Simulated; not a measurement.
# Ba2TiIO2, a composed functional: a self-consistent calculation at fixed positions

Program: an electronic-structure code (development build), plane waves with its own PAW datasets. The cell is a known structure type with other elements put in, at an estimated volume. It was generated, and needn't be a real material.

## Input

Lengths are in Å, energies in eV and positions fractional. Keys for the starting density, mixing and convergence are left out.

```yaml
crystal:
  lattice:
    - [4.427781, 0.0, 0.0]
    - [-2.21389, 3.834576, 0.0]
    - [-2.21389, 1.278192, 10.141863]
  atoms:
    - { symbol: Ba, position: [0.7475, 0.2525, 0.2425], spin: 0.0 }
    - { symbol: Ba, position: [0.2525, 0.7475, 0.7575], spin: 0.0 }
    - { symbol: Ti, position: [0.5, 0.5, 0.5], spin: 1.0 }
    - { symbol: I, position: [0.0, 0.0, 0.0], spin: 0.0 }
    - { symbol: O, position: [0.439, 0.561, 0.317], spin: 0.0 }
    - { symbol: O, position: [0.561, 0.439, 0.683], spin: 0.0 }
kpoints:
  mp_grid: { grid: [5, 5, 2], shift: [0, 0, 0] }
magnetization:
  spin_polarized: true
scf:
  occupations: { method: gaussian, width: 0.1066 }
hamiltonian:
  pseudopotentials: { kind: paw }
  xc: { exchange: pbe, correlation: pbe, exx: { coeff: 0.171 } }
basis:
  ecutwfc: 420
```

## Result

- Free energy: -23061.6182 eV per cell, -3843.6030 eV per atom (its zero depends on the PAW datasets)
- Energy extrapolated to zero smearing: -23061.6181 eV per cell
- Valence electrons: 61
- k-points at the start of the run: 18
- Spin: collinear
- Total spin moment of the cell: about 1.2 μB

Electrons near each atom are the smooth valence density's integral over a sphere (radii in Å: Ba 1.40, Ti 1.40, I 1.40, O 0.95). The spheres may overlap, only waves up to 11 Å⁻¹ are summed, and the values aren't ionic charges. The spin moments are the program's own, from other spheres that don't overlap.

| Atom | Electrons | Spin moment, μB |
|---|---|---|
| Ba 1 | 7.37 | 0.01 |
| Ba 2 | 7.37 | 0.01 |
| Ti 3 | 11.30 | 0.59 |
| I 4 | 15.19 | 0.00 |
| O 5 | 5.71 | -0.02 |
| O 6 | 5.71 | -0.02 |

Long-wave Fourier components of the smooth valence density, as its integral over the cell times exp(-iG·r), in electrons:

| h k l | d, Å | Re | Im |
|---|---|---|---|
| 0 0 1 | 10.142 | 0.71 | 0.00 |
| 0 0 2 | 5.071 | 3.39 | 0.00 |
| 0 1 0 | 3.804 | -6.12 | 0.00 |
| 1 0 0 | 3.804 | -6.12 | 0.00 |
| 1 -1 -1 | 3.804 | -6.07 | 0.00 |
| 1 -1 0 | 3.718 | 18.0 | 0.00 |
| 0 1 1 | 3.718 | 18.1 | 0.00 |
| 1 0 -1 | 3.718 | 18.1 | 0.00 |
| 0 1 -1 | 3.424 | 28.0 | 0.00 |
| 1 -1 -2 | 3.424 | 28.0 | 0.00 |
| 1 0 1 | 3.424 | 28.0 | 0.00 |
| 0 0 3 | 3.381 | 11.3 | 0.00 |
| 0 1 2 | 3.244 | 5.91 | 0.00 |
| 1 -1 1 | 3.244 | 5.94 | 0.00 |

This state isn't known to be the ground state.
